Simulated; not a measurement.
# F6FeNb, r2SCAN: a self-consistent calculation at fixed positions

Program: an electronic-structure code (development build), plane waves with its own PAW datasets. The cell matches entry 1000243 of the Crystallography Open Database, at 0.964 times its volume per atom.

## Input

Lengths are in Å, energies in eV and positions fractional. Keys for the starting density, mixing and convergence are left out.

```yaml
crystal:
  lattice:
    - [2.67726365, 1.54572077, 4.63392198]
    - [-2.67726365, 1.54572077, 4.63392198]
    - [0.0, -3.09144153, 4.63392198]
  atoms:
    - { symbol: F, position: [0.3454, 0.1687, 0.7457] }
    - { symbol: F, position: [0.7457, 0.3454, 0.1687] }
    - { symbol: F, position: [0.1687, 0.7457, 0.3454] }
    - { symbol: F, position: [0.6546, 0.8313, 0.2543] }
    - { symbol: F, position: [0.2543, 0.6546, 0.8313] }
    - { symbol: F, position: [0.8313, 0.2543, 0.6546] }
    - { symbol: Fe, position: [0.0, 0.0, 0.0], spin: 4.0 }
    - { symbol: Nb, position: [0.5, 0.5, 0.5], spin: 1.0 }
kpoints:
  mp_grid: { grid: [4, 4, 4], shift: [0.5, 0.5, 0.5] }
magnetization:
  spin_polarized: true
scf:
  occupations: { method: gaussian, width: 0.0107 }
hamiltonian:
  pseudopotentials: { kind: paw }
  xc: r2scan
total_charge: 1
basis:
  ecutwfc: 500
```

## Result

- Free energy: -13920.1865 eV per cell, -1740.0233 eV per atom (its zero depends on the PAW datasets)
- Energy extrapolated to zero smearing: -13920.1865 eV per cell
- Valence electrons: 70
- k-points at the start of the run: 32 (the crystal's symmetry wasn't imposed)
- Spin: collinear
- Total spin moment of the cell: about 4.0 μB

Electrons near each atom are the smooth valence density's integral over a sphere (radii in Å: F 0.96, Fe 1.40, Nb 1.40). The spheres may overlap, only waves up to 11 Å⁻¹ are summed, and the values aren't ionic charges. The spin moments are the program's own, from other spheres that don't overlap.

| Atom | Electrons | Spin moment, μB |
|---|---|---|
| F 1 | 6.76 | 0.03 |
| F 2 | 6.76 | 0.03 |
| F 3 | 6.76 | 0.03 |
| F 4 | 6.76 | 0.03 |
| F 5 | 6.76 | 0.03 |
| F 6 | 6.76 | 0.03 |
| Fe 7 | 15.23 | 3.61 |
| Nb 8 | 11.83 | -0.06 |

Long-wave Fourier components of the smooth valence density, as its integral over the cell times exp(-iG·r), in electrons:

| h k l | d, Å | Re | Im |
|---|---|---|---|
| 1 1 1 | 4.634 | 1.85 | 0.00 |
| 0 0 1 | 4.399 | 3.04 | 0.00 |
| 0 1 0 | 4.399 | 3.00 | 0.00 |
| 1 0 0 | 4.399 | 2.99 | 0.00 |
| 1 1 0 | 3.857 | 29.0 | 0.00 |
| 0 1 1 | 3.857 | 28.9 | 0.00 |
| 1 0 1 | 3.857 | 29.0 | 0.00 |
| 1 1 2 | 2.781 | 9.49 | 0.00 |
| 1 2 1 | 2.781 | 9.46 | 0.00 |
| 2 1 1 | 2.781 | 9.42 | 0.00 |
| 1 0 -1 | 2.677 | 3.52 | 0.00 |
| 0 1 -1 | 2.677 | 3.61 | 0.00 |
| 1 -1 0 | 2.677 | 3.47 | 0.00 |
| 2 2 1 | 2.385 | 4.97 | 0.00 |

This state isn't known to be the ground state.
